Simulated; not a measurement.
# Si4Re2, r2SCAN with spin-orbit coupling: a self-consistent calculation at fixed positions

Program: an electronic-structure code (development build), plane waves with its own PAW datasets. The cell is strained, with displaced atoms. It was generated, and needn't be a real material.

## Input

Lengths are in Å, energies in eV and positions fractional. Keys for the starting density, mixing and convergence are left out.

```yaml
crystal:
  lattice:
    - [-0.016773, 3.17559, 0.02544]
    - [6.29314, -0.033375, -0.009501]
    - [1.570728, 1.548392, -3.852551]
  atoms:
    - { symbol: Si, position: [0.319569, 0.136031, 0.392598] }
    - { symbol: Si, position: [0.285255, 0.670666, 0.360446] }
    - { symbol: Si, position: [0.691758, 0.354965, 0.654713] }
    - { symbol: Si, position: [0.6877, 0.82604, 0.666483] }
    - { symbol: Re, position: [0.998098, 0.996261, 0.990925], spin: 2, spin_axis: [0.35383, 0.3488, -0.86784] }
    - { symbol: Re, position: [0.973113, 0.524527, 0.967036], spin: 2, spin_axis: [0.35383, 0.3488, -0.86784] }
kpoints:
  mp_grid: { grid: [6, 3, 5], shift: [0.0, 0.5, 0.0] }
magnetization:
  noncollinear: true
  spin_orbit: true
scf:
  occupations: { method: fermi_dirac }
hamiltonian:
  pseudopotentials: { kind: paw_fr }
  xc: r2scan
basis:
  ecutwfc: 500
```

## Result

- Free energy: -24267.7900 eV per cell, -4044.6317 eV per atom (its zero depends on the PAW datasets)
- Energy extrapolated to zero smearing: -24267.7521 eV per cell
- Valence electrons: 46
- k-points at the start of the run: 90
- Spin: spinor wavefunctions, with every site's spin moment under 0.01 μB

Electrons near each atom are the smooth valence density's integral over a sphere (radii in Å: Si 1.40, Re 1.40). The spheres may overlap, only waves up to 11 Å⁻¹ are summed, and the values aren't ionic charges.

| Atom | Electrons |
|---|---|
| Si 1 | 3.94 |
| Si 2 | 4.21 |
| Si 3 | 3.95 |
| Si 4 | 4.39 |
| Re 5 | 14.07 |
| Re 6 | 14.16 |

Long-wave Fourier components of the smooth valence density, as the integral over the cell of the density times exp(-iG·r), in electrons:

| h k l | d, Å | Re | Im |
|---|---|---|---|
| 0 1 0 | 5.822 | 0.22 | 2.90 |
| 0 1 1 | 3.991 | -0.05 | 0.05 |
| 0 0 1 | 3.862 | 15.8 | 3.36 |
| 1 0 0 | 2.954 | 14.8 | 1.46 |
| 1 0 1 | 2.920 | 13.5 | 3.75 |
| 0 2 1 | 2.917 | 14.2 | 0.22 |
| 0 2 0 | 2.911 | 14.2 | -2.14 |
| 1 -1 0 | 2.808 | 0.20 | -2.89 |
| 0 1 -1 | 2.771 | 0.34 | 2.61 |
| 1 1 1 | 2.771 | 0.42 | -1.08 |
| 1 1 0 | 2.489 | -0.05 | 0.06 |
| 1 -1 1 | 2.475 | 1.00 | -2.60 |
| 1 -2 0 | 2.247 | 11.5 | 2.35 |
| 1 2 1 | 2.223 | 11.8 | 0.96 |

This state isn't known to be the ground state.
